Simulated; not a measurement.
# Cl8Li6Co, PBE +U: a self-consistent calculation at fixed positions

Program: an electronic-structure code (development build), plane waves with its own PAW datasets. The cell is strained, with displaced atoms. It was generated, and needn't be a real material.

## Input

Lengths are in Å, energies in eV and positions fractional. Keys for the starting density, mixing and convergence are left out.

```yaml
crystal:
  lattice:
    - [-0.030222, 5.019921, 4.942717]
    - [5.018849, -0.049648, 4.962143]
    - [4.984939, 5.005437, -0.015738]
  atoms:
    - { symbol: Cl, position: [0.764021, 0.234269, 0.235134] }
    - { symbol: Cl, position: [0.23901, 0.756087, 0.253966] }
    - { symbol: Cl, position: [0.243246, 0.772216, 0.743324] }
    - { symbol: Cl, position: [0.7674, 0.249613, 0.741274] }
    - { symbol: Cl, position: [0.241657, 0.233135, 0.753467] }
    - { symbol: Cl, position: [0.761272, 0.756984, 0.241573] }
    - { symbol: Cl, position: [0.238163, 0.261847, 0.248644] }
    - { symbol: Cl, position: [0.75464, 0.750195, 0.749592] }
    - { symbol: Li, position: [0.484505, 0.002325, 0.002662] }
    - { symbol: Li, position: [0.485226, 0.008712, 0.504224] }
    - { symbol: Li, position: [0.997327, 0.505622, 0.496251] }
    - { symbol: Li, position: [0.005078, 0.496021, 0.003088] }
    - { symbol: Li, position: [0.4805, 0.504803, 0.009508] }
    - { symbol: Li, position: [0.992644, 0.006745, 0.496389] }
    - { symbol: Co, position: [0.004455, 0.990184, 0.003805] }
  symmetry: { detect: false, time_reversal: true }
kpoints:
  mp_grid: { grid: [3, 3, 3], shift: [0.5, 0.5, 0.0] }
magnetization:
  spin_polarized: true
scf:
  occupations: { method: cold, width: 0.0109 }
  lower_state_search: "off"
hamiltonian:
  pseudopotentials: { kind: paw }
  xc: pbe
  hubbard:
    projectors: all-electron-ortho-atomic
    sites: [{ species: Co, l: d, u_eff: 1.01 }]
total_charge: 1
basis:
  ecutwfc: 420
```

## Result

- Free energy: -15016.9141 eV per cell, -1001.1276 eV per atom (its zero depends on the PAW datasets)
- Energy extrapolated to zero smearing: -15016.9141 eV per cell
- Valence electrons: 90
- k-points at the start of the run: 14
- Spin: collinear, with every site's spin moment under 0.01 μB

Electrons near each atom are the smooth valence density's integral over a sphere (radii in Å: Cl 1.28, Li 1.40, Co 1.39). The spheres may overlap, only waves up to 11 Å⁻¹ are summed, and the values aren't ionic charges.

| Atom | Electrons |
|---|---|
| Cl 1 | 6.21 |
| Cl 2 | 6.21 |
| Cl 3 | 6.21 |
| Cl 4 | 6.18 |
| Cl 5 | 6.22 |
| Cl 6 | 6.20 |
| Cl 7 | 6.29 |
| Cl 8 | 6.27 |
| Li 9 | 2.71 |
| Li 10 | 2.83 |
| Li 11 | 2.86 |
| Li 12 | 2.76 |
| Li 13 | 2.72 |
| Li 14 | 2.85 |
| Co 15 | 16.30 |

Eigenvalues of the Hubbard occupation matrices (spin up; spin down):

- Co 15 3d: 0.36 0.41 0.99 1.00 1.00; 0.36 0.41 0.99 1.00 1.00

Long-wave Fourier components of the smooth valence density, as its integral over the cell times exp(-iG·r), in electrons:

| h k l | d, Å | Re | Im |
|---|---|---|---|
| 0 1 0 | 5.818 | 17.4 | 0.79 |
| 1 0 0 | 5.788 | 18.5 | -1.09 |
| 0 0 1 | 5.766 | 15.6 | -0.58 |
| 1 1 1 | 5.742 | 17.5 | 0.16 |
| 1 0 1 | 5.037 | 10.0 | -1.04 |
| 0 1 1 | 5.017 | 10.1 | 1.23 |
| 1 1 0 | 4.960 | 10.0 | -0.45 |
| 1 -1 0 | 3.577 | 9.61 | -1.02 |
| 0 1 -1 | 3.547 | 9.40 | 0.09 |
| 1 1 2 | 3.532 | 9.50 | -0.48 |
| 1 2 1 | 3.528 | 9.76 | -0.53 |
| 1 0 -1 | 3.526 | 9.52 | 0.37 |
| 2 1 1 | 3.522 | 9.63 | -0.17 |
| 1 -1 1 | 3.049 | 14.1 | -1.03 |

This state isn't known to be the ground state.
